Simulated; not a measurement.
# Mo6Sn2, PBE with spin-orbit coupling: a self-consistent calculation at fixed positions

Program: an electronic-structure code (development build), plane waves with its own PAW datasets. The cell is strained, with displaced atoms. It was generated, and needn't be a real material.

## Input

Lengths are in Å, energies in eV and positions fractional. Keys for the starting density, mixing and convergence are left out.

```yaml
crystal:
  lattice:
    - [5.117516, 0.001188, -0.094471]
    - [0.001188, 5.178612, -0.013473]
    - [-0.094471, -0.013473, 5.066694]
  atoms:
    - { symbol: Mo, position: [0.22691, 0.993055, 0.486996], spin: 2, spin_axis: [-0.01864, -0.00266, 0.99982] }
    - { symbol: Mo, position: [0.438155, 0.748846, 0.019018], spin: 2, spin_axis: [-0.01864, -0.00266, 0.99982] }
    - { symbol: Mo, position: [0.717852, 0.020803, 0.484371], spin: 2, spin_axis: [-0.01864, -0.00266, 0.99982] }
    - { symbol: Mo, position: [0.502509, 0.254163, 0.005881], spin: 2, spin_axis: [-0.01864, -0.00266, 0.99982] }
    - { symbol: Mo, position: [0.971174, 0.542122, 0.746359], spin: 2, spin_axis: [-0.01864, -0.00266, 0.99982] }
    - { symbol: Mo, position: [0.031953, 0.481159, 0.252151], spin: 2, spin_axis: [-0.01864, -0.00266, 0.99982] }
    - { symbol: Sn, position: [0.019271, 0.936499, 0.045049] }
    - { symbol: Sn, position: [0.462051, 0.522699, 0.492784] }
kpoints:
  mp_grid: { grid: [4, 4, 4], shift: [0.0, 0.5, 0.0] }
magnetization:
  noncollinear: true
  spin_orbit: true
scf:
  occupations: { method: fermi_dirac }
hamiltonian:
  pseudopotentials: { kind: paw_fr }
  xc: pbe
basis:
  ecutwfc: 420
```

## Result

- Free energy: -41791.2951 eV per cell, -5223.9119 eV per atom (its zero depends on the PAW datasets)
- Energy extrapolated to zero smearing: -41791.1963 eV per cell
- Valence electrons: 112
- k-points at the start of the run: 64
- Spin: spinor wavefunctions, with every site's spin moment under 0.01 μB

Electrons near each atom are the smooth valence density's integral over a sphere (radii in Å: Mo 1.40, Sn 1.40). The spheres may overlap, only waves up to 11 Å⁻¹ are summed, and the values aren't ionic charges.

| Atom | Electrons |
|---|---|
| Mo 1 | 12.95 |
| Mo 2 | 13.03 |
| Mo 3 | 12.73 |
| Mo 4 | 12.66 |
| Mo 5 | 12.80 |
| Mo 6 | 12.97 |
| Sn 7 | 13.01 |
| Sn 8 | 12.80 |

Long-wave Fourier components of the smooth valence density, as its integral over the cell times exp(-iG·r), in electrons:

| h k l | d, Å | Re | Im |
|---|---|---|---|
| 0 1 0 | 5.179 | -0.79 | 6.71 |
| 1 0 0 | 5.115 | 0.04 | -8.49 |
| 0 0 1 | 5.064 | -0.84 | -7.45 |
| 1 0 -1 | 3.667 | 4.98 | -1.38 |
| 1 1 0 | 3.640 | 5.21 | 5.90 |
| 1 -1 0 | 3.639 | -5.56 | -3.39 |
| 0 1 -1 | 3.630 | 1.22 | 6.32 |
| 0 1 1 | 3.611 | -2.26 | -0.48 |
| 1 0 1 | 3.534 | -3.40 | -2.79 |
| 1 1 -1 | 2.998 | 1.90 | 4.88 |
| 1 -1 -1 | 2.987 | -6.98 | -5.64 |
| 1 -1 1 | 2.924 | 3.75 | -8.31 |
| 1 1 1 | 2.914 | 2.27 | -1.10 |
| 0 2 0 | 2.589 | 23.5 | 0.45 |

This state isn't known to be the ground state.
